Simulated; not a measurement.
# B3N6LiSr4, PBE: a self-consistent calculation at fixed positions

Program: an electronic-structure code (development build), plane waves with its own PAW datasets. The cell matches entry 8103449 of the Crystallography Open Database, at 1.018 times its volume per atom.

## Input

Lengths are in Å, energies in eV and positions fractional. Keys for the starting density, mixing and convergence are left out.

```yaml
crystal:
  lattice:
    - [-3.749601, 3.749601, 3.749601]
    - [3.749601, -3.749601, 3.749601]
    - [3.749601, 3.749601, -3.749601]
  atoms:
    - { symbol: B, position: [0.0, 0.5, 0.5] }
    - { symbol: B, position: [0.5, 0.0, 0.5] }
    - { symbol: B, position: [0.5, 0.5, 0.0] }
    - { symbol: "N", position: [0.0, 0.3179, 0.3179] }
    - { symbol: "N", position: [0.3179, 0.0, 0.3179] }
    - { symbol: "N", position: [0.0, 0.6821, 0.6821] }
    - { symbol: "N", position: [0.6821, 0.0, 0.6821] }
    - { symbol: "N", position: [0.3179, 0.3179, 0.0] }
    - { symbol: "N", position: [0.6821, 0.6821, 0.0] }
    - { symbol: Li, position: [0.0, 0.0, 0.0] }
    - { symbol: Sr, position: [0.5, 0.5, 0.5] }
    - { symbol: Sr, position: [0.5, 0.0, 0.0] }
    - { symbol: Sr, position: [0.0, 0.0, 0.5] }
    - { symbol: Sr, position: [0.0, 0.5, 0.0] }
kpoints:
  mp_grid: { grid: [4, 4, 4], shift: [0.0, 0.0, 0.0] }
magnetization:
  spin_polarized: false
scf:
  occupations: { method: fermi_dirac }
  lower_state_search: "off"
hamiltonian:
  pseudopotentials: { kind: paw }
  xc: pbe
basis:
  ecutwfc: 420
```

## Result

- Free energy: -17168.5115 eV per cell, -1226.3222 eV per atom (its zero depends on the PAW datasets)
- Energy extrapolated to zero smearing: -17168.5115 eV per cell
- Valence electrons: 82
- k-points at the start of the run: 8
- Spin: not polarised

Electrons near each atom are the smooth valence density's integral over a sphere (radii in Å: B 1.15, N 1.02, Li 1.40, Sr 1.40). The spheres may overlap, only waves up to 11 Å⁻¹ are summed, and the values aren't ionic charges.

| Atom | Electrons |
|---|---|
| B 1 | 4.26 |
| B 2 | 4.26 |
| B 3 | 4.26 |
| N 4 | 5.05 |
| N 5 | 5.05 |
| N 6 | 5.05 |
| N 7 | 5.05 |
| N 8 | 5.05 |
| N 9 | 5.05 |
| Li 10 | 2.72 |
| Sr 11 | 8.08 |
| Sr 12 | 8.08 |
| Sr 13 | 8.08 |
| Sr 14 | 8.08 |

Long-wave Fourier components of the smooth valence density, as its integral over the cell times exp(-iG·r), in electrons:

| h k l | d, Å | Re | Im |
|---|---|---|---|
| 0 0 1 | 5.303 | 1.86 | 0.00 |
| 0 1 0 | 5.303 | 1.86 | 0.00 |
| 0 1 -1 | 5.303 | 1.86 | 0.00 |
| 1 0 0 | 5.303 | 1.86 | 0.00 |
| 1 0 -1 | 5.303 | 1.86 | 0.00 |
| 1 -1 0 | 5.303 | 1.86 | 0.00 |
| 1 1 -1 | 3.750 | -5.23 | 0.00 |
| 1 -1 1 | 3.750 | -5.23 | 0.00 |
| 1 -1 -1 | 3.750 | -5.23 | 0.00 |
| 0 2 -1 | 3.062 | -10.2 | 0.00 |
| 1 1 0 | 3.062 | -10.2 | 0.00 |
| 1 1 -2 | 3.062 | -10.2 | 0.00 |
| 2 0 -1 | 3.062 | -10.2 | 0.00 |
| 0 1 1 | 3.062 | -10.2 | 0.00 |

This state isn't known to be the ground state.
